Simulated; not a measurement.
# NiPt3As4, LDA +U: a self-consistent calculation at fixed positions

Program: an electronic-structure code (development build), plane waves with its own PAW datasets. The cell is a known structure type with other elements put in, then strained and with its atoms displaced. It was generated, and needn't be a real material.

## Input

Lengths are in Å, energies in eV and positions fractional. Keys for the starting density, mixing and convergence are left out.

```yaml
crystal:
  lattice:
    - [-0.004656, 5.431553, 0.002388]
    - [5.467962, -0.004656, -0.010316]
    - [2.741999, 2.711054, -5.447238]
  atoms:
    - { symbol: Ni, position: [0.037607, 0.044726, 0.942101] }
    - { symbol: Pt, position: [0.551752, 0.534599, 0.971255] }
    - { symbol: As, position: [0.645163, 0.166582, 0.228921] }
    - { symbol: As, position: [0.846451, 0.84797, 0.794707] }
    - { symbol: As, position: [0.119135, 0.668911, 0.204445] }
    - { symbol: As, position: [0.386515, 0.366983, 0.732339] }
    - { symbol: Pt, position: [0.262014, 0.688245, 0.49654] }
    - { symbol: Pt, position: [0.729175, 0.194772, 0.546707] }
kpoints:
  mp_grid: { grid: [4, 4, 4], shift: [0.5, 0.5, 0.0] }
magnetization:
  spin_polarized: false
scf:
  occupations: { method: gaussian, width: 0.0122 }
  lower_state_search: "off"
hamiltonian:
  pseudopotentials: { kind: paw }
  xc: lda
  hubbard:
    projectors: all-electron-ortho-atomic
    sites: [{ species: Ni, l: d, u_eff: 1.46 }]
basis:
  ecutwfc: 420
```

## Result

- Free energy: -61598.4468 eV per cell, -7699.8059 eV per atom (its zero depends on the PAW datasets)
- Energy extrapolated to zero smearing: -61598.4467 eV per cell
- Valence electrons: 132
- k-points at the start of the run: 32
- Spin: not polarised

Electrons near each atom are the smooth valence density's integral over a sphere (radii in Å: Ni 1.38, Pt 1.40, As 1.40). The spheres may overlap, only waves up to 11 Å⁻¹ are summed, and the values aren't ionic charges.

| Atom | Electrons |
|---|---|
| Ni 1 | 18.10 |
| Pt 2 | 17.78 |
| As 3 | 14.27 |
| As 4 | 15.62 |
| As 5 | 14.12 |
| As 6 | 15.03 |
| Pt 7 | 17.15 |
| Pt 8 | 17.28 |

Eigenvalues of the Hubbard occupation matrices (for one spin):

- Ni 1 3d: 0.83 0.88 0.89 0.93 0.94

Long-wave Fourier components of the smooth valence density, as its integral over the cell times exp(-iG·r), in electrons:

| h k l | d, Å | Re | Im |
|---|---|---|---|
| 0 0 1 | 5.443 | 7.98 | 12.7 |
| 0 1 1 | 4.894 | 7.63 | 6.84 |
| 0 1 0 | 4.879 | -0.49 | -0.43 |
| 1 0 0 | 4.862 | -2.14 | 4.32 |
| 1 0 1 | 4.859 | 4.40 | 3.24 |
| 1 -1 0 | 3.857 | 4.17 | 1.56 |
| 1 1 1 | 3.850 | 1.56 | -17.8 |
| 1 -1 -1 | 3.152 | 46.2 | -52.5 |
| 1 1 2 | 3.146 | 48.5 | -36.6 |
| 1 -1 1 | 3.142 | 38.5 | 34.5 |
| 1 1 0 | 3.140 | 45.4 | 35.3 |
| 0 1 2 | 3.029 | -8.28 | 10.9 |
| 1 0 -1 | 3.019 | 11.2 | 3.69 |
| 0 1 -1 | 3.018 | 0.66 | 0.45 |

This state isn't known to be the ground state.
